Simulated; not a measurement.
# Si2Ti2O6, PBEsol: a self-consistent calculation at fixed positions

Program: an electronic-structure code (development build), plane waves with its own PAW datasets. The cell is a known structure type with other elements put in, at an estimated volume. It was generated, and needn't be a real material.

## Input

Lengths are in Å, energies in eV and positions fractional. Keys for the starting density, mixing and convergence are left out.

```yaml
crystal:
  lattice:
    - [2.55059741, 4.417761, 0.0]
    - [-2.55059741, 4.417761, 0.0]
    - [0.0, -2.94517332, 5.32725341]
  atoms:
    - { symbol: Si, position: [0.25, 0.25, 0.75] }
    - { symbol: Si, position: [0.75, 0.75, 0.25] }
    - { symbol: Ti, position: [0.0, 0.0, 0.0] }
    - { symbol: Ti, position: [0.5, 0.5, 0.5] }
    - { symbol: O, position: [0.5481, 0.9519, 0.75] }
    - { symbol: O, position: [0.25, 0.5481, 0.75] }
    - { symbol: O, position: [0.9519, 0.25, 0.75] }
    - { symbol: O, position: [0.4519, 0.0481, 0.25] }
    - { symbol: O, position: [0.75, 0.4519, 0.25] }
    - { symbol: O, position: [0.0481, 0.75, 0.25] }
kpoints:
  mp_grid: { grid: [4, 4, 4], shift: [0.0, 0.0, 0.5] }
magnetization:
  spin_polarized: false
scf:
  occupations: { method: fermi_dirac, width: 0.0565 }
hamiltonian:
  pseudopotentials: { kind: paw }
  xc: pbesol
basis:
  ecutwfc: 420
```

## Result

- Free energy: -9560.1414 eV per cell, -956.0141 eV per atom (its zero depends on the PAW datasets)
- Energy extrapolated to zero smearing: -9560.0348 eV per cell
- Valence electrons: 68
- k-points at the start of the run: 10
- Spin: not polarised

Electrons near each atom are the smooth valence density's integral over a sphere (radii in Å: Si 1.40, Ti 1.40, O 0.95). The spheres may overlap, only waves up to 11 Å⁻¹ are summed, and the values aren't ionic charges.

| Atom | Electrons |
|---|---|
| Si 1 | 7.66 |
| Si 2 | 7.66 |
| Ti 3 | 10.80 |
| Ti 4 | 10.80 |
| O 5 | 5.86 |
| O 6 | 5.86 |
| O 7 | 5.86 |
| O 8 | 5.86 |
| O 9 | 5.86 |
| O 10 | 5.86 |

Long-wave Fourier components of the smooth valence density, as its integral over the cell times exp(-iG·r), in electrons:

| h k l | d, Å | Re | Im |
|---|---|---|---|
| 0 1 -1 | 3.866 | 9.75 | 0.00 |
| 1 0 -1 | 3.866 | 9.75 | 0.00 |
| 1 1 0 | 3.866 | 9.75 | 0.00 |
| 0 1 1 | 2.963 | 20.0 | 0.00 |
| 1 0 1 | 2.963 | 20.0 | 0.00 |
| 1 1 -2 | 2.963 | 20.0 | 0.00 |
| 0 0 2 | 2.664 | -13.0 | 0.00 |
| 1 2 -1 | 2.551 | 2.30 | 0.00 |
| 1 -1 0 | 2.551 | 2.30 | 0.00 |
| 2 1 -1 | 2.551 | 2.30 | 0.00 |
| 1 2 0 | 2.300 | -17.8 | 0.00 |
| 1 2 -2 | 2.300 | 17.8 | 0.00 |
| 1 -1 1 | 2.300 | -17.8 | 0.00 |
| 1 -1 -1 | 2.300 | 17.8 | 0.00 |

This state isn't known to be the ground state.
